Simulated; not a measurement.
# Cu2FeSnS4, r2SCAN: a self-consistent calculation at fixed positions

Program: an electronic-structure code (development build), plane waves with its own PAW datasets. The cell is strained, with displaced atoms. It was generated, and needn't be a real material.

## Input

Lengths are in Å, energies in eV and positions fractional. Keys for the starting density, mixing and convergence are left out.

```yaml
crystal:
  lattice:
    - [-0.033871, 5.44051, -0.01595]
    - [5.518927, -0.033871, -0.019296]
    - [2.761517, 2.719016, -5.207019]
  atoms:
    - { symbol: Cu, position: [0.685156, 0.246438, 0.554814] }
    - { symbol: Cu, position: [0.254616, 0.73576, 0.511018] }
    - { symbol: Fe, position: [0.044949, 0.998759, 0.987145] }
    - { symbol: Sn, position: [0.525768, 0.522686, 0.041467] }
    - { symbol: S, position: [0.645728, 0.62599, 0.260875] }
    - { symbol: S, position: [0.357959, 0.866188, 0.735413] }
    - { symbol: S, position: [0.090063, 0.058338, 0.299974] }
    - { symbol: S, position: [0.873495, 0.327364, 0.777269] }
kpoints:
  mp_grid: { grid: [4, 4, 4], shift: [0.0, 0.0, 0.5] }
magnetization:
  spin_polarized: false
scf:
  occupations: { method: fermi_dirac }
  lower_state_search: "off"
hamiltonian:
  pseudopotentials: { kind: paw }
  xc: r2scan
basis:
  ecutwfc: 500
```

## Result

- Free energy: -27410.3156 eV per cell, -3426.2895 eV per atom (its zero depends on the PAW datasets)
- Energy extrapolated to zero smearing: -27410.2230 eV per cell
- Valence electrons: 92
- k-points at the start of the run: 32
- Spin: not polarised

Electrons near each atom are the smooth valence density's integral over a sphere (radii in Å: Cu 1.40, Fe 1.40, Sn 1.40, S 1.32). The spheres may overlap, only waves up to 11 Å⁻¹ are summed, and the values aren't ionic charges.

| Atom | Electrons |
|---|---|
| Cu 1 | 18.75 |
| Cu 2 | 18.92 |
| Fe 3 | 15.82 |
| Sn 4 | 12.49 |
| S 5 | 5.79 |
| S 6 | 5.59 |
| S 7 | 5.35 |
| S 8 | 5.45 |

Long-wave Fourier components of the smooth valence density, as the integral over the cell of the density times exp(-iG·r), in electrons:

| h k l | d, Å | Re | Im |
|---|---|---|---|
| 0 0 1 | 5.189 | -9.80 | 5.39 |
| 0 1 1 | 4.887 | 9.96 | 3.95 |
| 0 1 0 | 4.858 | 3.87 | 2.47 |
| 1 0 1 | 4.830 | 7.69 | 2.39 |
| 1 0 0 | 4.806 | -3.24 | -2.64 |
| 1 -1 0 | 3.898 | -8.68 | -8.33 |
| 1 1 1 | 3.850 | -11.1 | -7.82 |
| 1 -1 -1 | 3.118 | 45.1 | 18.1 |
| 1 -1 1 | 3.116 | 46.0 | -17.3 |
| 1 1 2 | 3.106 | 46.1 | -1.39 |
| 1 1 0 | 3.079 | 49.7 | -8.76 |
| 0 1 2 | 2.941 | -2.66 | 9.49 |
| 1 0 2 | 2.927 | 5.95 | 4.54 |
| 0 1 -1 | 2.922 | -1.74 | -2.97 |

This state isn't known to be the ground state. Spin polarisation was switched off, and a magnetic state may lie much lower.
